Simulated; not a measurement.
# Ba2Sb4, PBE: a self-consistent calculation at fixed positions

Program: an electronic-structure code (development build), plane waves with its own PAW datasets. The cell matches entry 8100903 of the Crystallography Open Database, at 0.974 times its volume per atom.

## Input

Lengths are in Å, energies in eV and positions fractional. Keys for the starting density, mixing and convergence are left out.

```yaml
crystal:
  lattice:
    - [5.131602, 0.0, 0.0]
    - [0.0, 4.318714, 0.0]
    - [-1.872665, 0.0, 9.15943]
  atoms:
    - { symbol: Ba, position: [0.41978, 0.25, 0.2847] }
    - { symbol: Ba, position: [0.58022, 0.75, 0.7153] }
    - { symbol: Sb, position: [0.82881, 0.25, 0.02234] }
    - { symbol: Sb, position: [0.17119, 0.75, 0.97766] }
    - { symbol: Sb, position: [0.0391, 0.25, 0.6047] }
    - { symbol: Sb, position: [0.9609, 0.75, 0.3953] }
kpoints:
  mp_grid: { grid: [4, 4, 2], shift: [0.0, 0.5, 0.5] }
magnetization:
  spin_polarized: false
scf:
  occupations: { method: fermi_dirac }
  lower_state_search: "off"
hamiltonian:
  pseudopotentials: { kind: paw }
  xc: pbe
basis:
  ecutwfc: 420
```

## Result

- Free energy: -37841.3725 eV per cell, -6306.8954 eV per atom (its zero depends on the PAW datasets)
- Energy extrapolated to zero smearing: -37841.3563 eV per cell
- Valence electrons: 80
- k-points at the start of the run: 8
- Spin: not polarised

Electrons near each atom are the smooth valence density's integral over a sphere (radii in Å: Ba 1.40, Sb 1.40). The spheres may overlap, only waves up to 11 Å⁻¹ are summed, and the values aren't ionic charges.

| Atom | Electrons |
|---|---|
| Ba 1 | 7.40 |
| Ba 2 | 7.40 |
| Sb 3 | 13.11 |
| Sb 4 | 13.11 |
| Sb 5 | 13.14 |
| Sb 6 | 13.14 |

Long-wave Fourier components of the smooth valence density, as its integral over the cell times exp(-iG·r), in electrons:

| h k l | d, Å | Re | Im |
|---|---|---|---|
| 0 0 1 | 9.159 | 1.84 | 0.00 |
| 1 0 0 | 5.028 | 23.7 | 0.00 |
| 1 0 -1 | 4.835 | -5.25 | 0.00 |
| 0 0 2 | 4.580 | 17.2 | 0.00 |
| 1 0 1 | 4.076 | -3.56 | 0.00 |
| 0 1 1 | 3.906 | 0.36 | 0.00 |
| 0 1 -1 | 3.906 | -0.36 | 0.00 |
| 1 0 -2 | 3.784 | 20.2 | 0.00 |
| 1 1 0 | 3.276 | 8.42 | 0.00 |
| 1 -1 0 | 3.276 | -8.42 | 0.00 |
| 1 1 -1 | 3.221 | 4.47 | 0.00 |
| 1 -1 -1 | 3.221 | -4.47 | 0.00 |
| 0 1 2 | 3.142 | -20.0 | 0.00 |
| 0 1 -2 | 3.142 | 20.0 | 0.00 |

This state isn't known to be the ground state.
